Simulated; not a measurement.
# Ag2Be4, PBE0: a self-consistent calculation at fixed positions

Program: an electronic-structure code (development build), plane waves with its own PAW datasets. The cell matches entry 1509228 of the Crystallography Open Database, at 1.036 times its volume per atom.

## Input

Lengths are in Å, energies in eV and positions fractional. Keys for the starting density, mixing and convergence are left out.

```yaml
crystal:
  lattice:
    - [0.0, 3.180799, 3.180799]
    - [3.180799, 0.0, 3.180799]
    - [3.180799, 3.180799, 0.0]
  atoms:
    - { symbol: Ag, position: [0.0, 0.0, 0.0] }
    - { symbol: Ag, position: [0.25, 0.25, 0.25] }
    - { symbol: Be, position: [0.625, 0.625, 0.625] }
    - { symbol: Be, position: [0.125, 0.625, 0.625] }
    - { symbol: Be, position: [0.625, 0.625, 0.125] }
    - { symbol: Be, position: [0.625, 0.125, 0.625] }
kpoints:
  mp_grid: { grid: [3, 3, 3], shift: [0, 0, 0] }
magnetization:
  spin_polarized: false
scf:
  occupations: { method: fermi_dirac }
hamiltonian:
  pseudopotentials: { kind: paw }
  xc: pbe0
basis:
  ecutwfc: 420
```

## Result

The hybrid ran on the mesh above. Its free energy and density were then corrected to a 5×5×5 mesh, by adding the change that a PBE run showed between the two meshes.

- Free energy: -15557.7731 eV per cell, -2592.9622 eV per atom (its zero depends on the PAW datasets)
- Valence electrons: 46
- k-points at the start of the run: 4
- Spin: not polarised

Electrons near each atom are the smooth valence density's integral over a sphere (radii in Å: Ag 1.40, Be 1.31). The spheres may overlap, only waves up to 11 Å⁻¹ are summed, and the values aren't ionic charges.

| Atom | Electrons |
|---|---|
| Ag 1 | 18.37 |
| Ag 2 | 18.37 |
| Be 3 | 2.13 |
| Be 4 | 2.13 |
| Be 5 | 2.13 |
| Be 6 | 2.13 |

Long-wave Fourier components of the smooth valence density, as its integral over the cell times exp(-iG·r), in electrons:

| h k l | d, Å | Re | Im |
|---|---|---|---|
| 0 0 1 | 3.673 | 13.0 | -13.0 |
| 0 1 0 | 3.673 | 13.0 | -13.0 |
| 1 0 0 | 3.673 | 13.0 | -13.0 |
| 1 1 1 | 3.673 | 13.0 | 13.0 |
| 0 1 -1 | 2.249 | 19.4 | 0.00 |
| 1 0 -1 | 2.249 | 19.4 | 0.00 |
| 1 1 2 | 2.249 | 19.4 | 0.00 |
| 1 2 1 | 2.249 | 19.4 | 0.00 |
| 1 -1 0 | 2.249 | 19.4 | 0.00 |
| 2 1 1 | 2.249 | 19.4 | 0.00 |
| 1 1 -1 | 1.918 | 7.80 | -7.80 |
| 1 2 0 | 1.918 | 7.80 | 7.80 |
| 2 1 0 | 1.918 | 7.80 | 7.80 |
| 2 2 1 | 1.918 | 7.80 | -7.80 |

This state isn't known to be the ground state.
